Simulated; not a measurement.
# Pb6S2Rh, a composed functional: a self-consistent calculation at fixed positions

Program: an electronic-structure code (development build), plane waves with its own PAW datasets. The cell is a known structure type with other elements put in, at an estimated volume. It was generated, and needn't be a real material.

## Input

Lengths are in Å, energies in eV and positions fractional. Keys for the starting density, mixing and convergence are left out.

```yaml
crystal:
  lattice:
    - [4.515584, 0.0, 0.0]
    - [-0.547132, 7.07828, 0.0]
    - [-1.205991, -2.180484, 8.133817]
  atoms:
    - { symbol: Pb, position: [0.4047, 0.0107, 0.2812] }
    - { symbol: Pb, position: [0.5953, 0.9893, 0.7188] }
    - { symbol: Pb, position: [0.2453, 0.306, 0.0546] }
    - { symbol: Pb, position: [0.7547, 0.694, 0.9454] }
    - { symbol: S, position: [0.1853, 0.2605, 0.2818] }
    - { symbol: S, position: [0.8147, 0.7395, 0.7182] }
    - { symbol: Rh, position: [0.5, 0.5, 0.5] }
    - { symbol: Pb, position: [0.1953, 0.3581, 0.6589] }
    - { symbol: Pb, position: [0.8047, 0.6419, 0.3411] }
kpoints:
  mp_grid: { grid: [3, 2, 1], shift: [0, 0, 0] }
magnetization:
  spin_polarized: false
scf:
  occupations: { method: fermi_dirac }
hamiltonian:
  pseudopotentials: { kind: paw }
  xc: { preset: r2scan0, exx: 0.228 }
basis:
  ecutwfc: 500
```

## Result

The hybrid ran on the mesh above. Its free energy and density were then corrected to a 4×3×3 mesh, by adding the change that an r2SCAN run showed between the two meshes.

- Free energy: -79726.0517 eV per cell, -8858.4502 eV per atom (its zero depends on the PAW datasets)
- Valence electrons: 113
- k-points at the start of the run: 4
- Spin: not polarised

Electrons near each atom are the smooth valence density's integral over a sphere (radii in Å: Pb 1.40, S 1.32, Rh 1.40). The spheres may overlap, only waves up to 11 Å⁻¹ are summed, and the values aren't ionic charges.

| Atom | Electrons |
|---|---|
| Pb 1 | 12.29 |
| Pb 2 | 12.29 |
| Pb 3 | 12.32 |
| Pb 4 | 12.32 |
| S 5 | 6.17 |
| S 6 | 6.17 |
| Rh 7 | 16.70 |
| Pb 8 | 12.07 |
| Pb 9 | 12.07 |

Long-wave Fourier components of the smooth valence density, as its integral over the cell times exp(-iG·r), in electrons:

| h k l | d, Å | Re | Im |
|---|---|---|---|
| 0 0 1 | 8.134 | -12.8 | 0.00 |
| 0 1 0 | 6.837 | -15.6 | 0.00 |
| 0 1 -1 | 6.064 | 14.1 | 0.00 |
| 0 1 1 | 4.672 | 7.90 | 0.00 |
| 1 0 0 | 4.440 | -19.9 | 0.00 |
| 1 0 -1 | 4.202 | 21.8 | 0.00 |
| 0 0 2 | 4.067 | -4.55 | 0.00 |
| 0 1 -2 | 3.977 | -9.03 | 0.00 |
| 1 -1 0 | 3.939 | 31.9 | 0.00 |
| 1 0 1 | 3.650 | 4.09 | 0.00 |
| 1 1 -1 | 3.618 | -1.04 | 0.00 |
| 1 -1 1 | 3.547 | -18.2 | 0.00 |
| 1 -1 -1 | 3.542 | 17.5 | 0.00 |
| 1 1 0 | 3.540 | -41.8 | 0.00 |

This state isn't known to be the ground state.
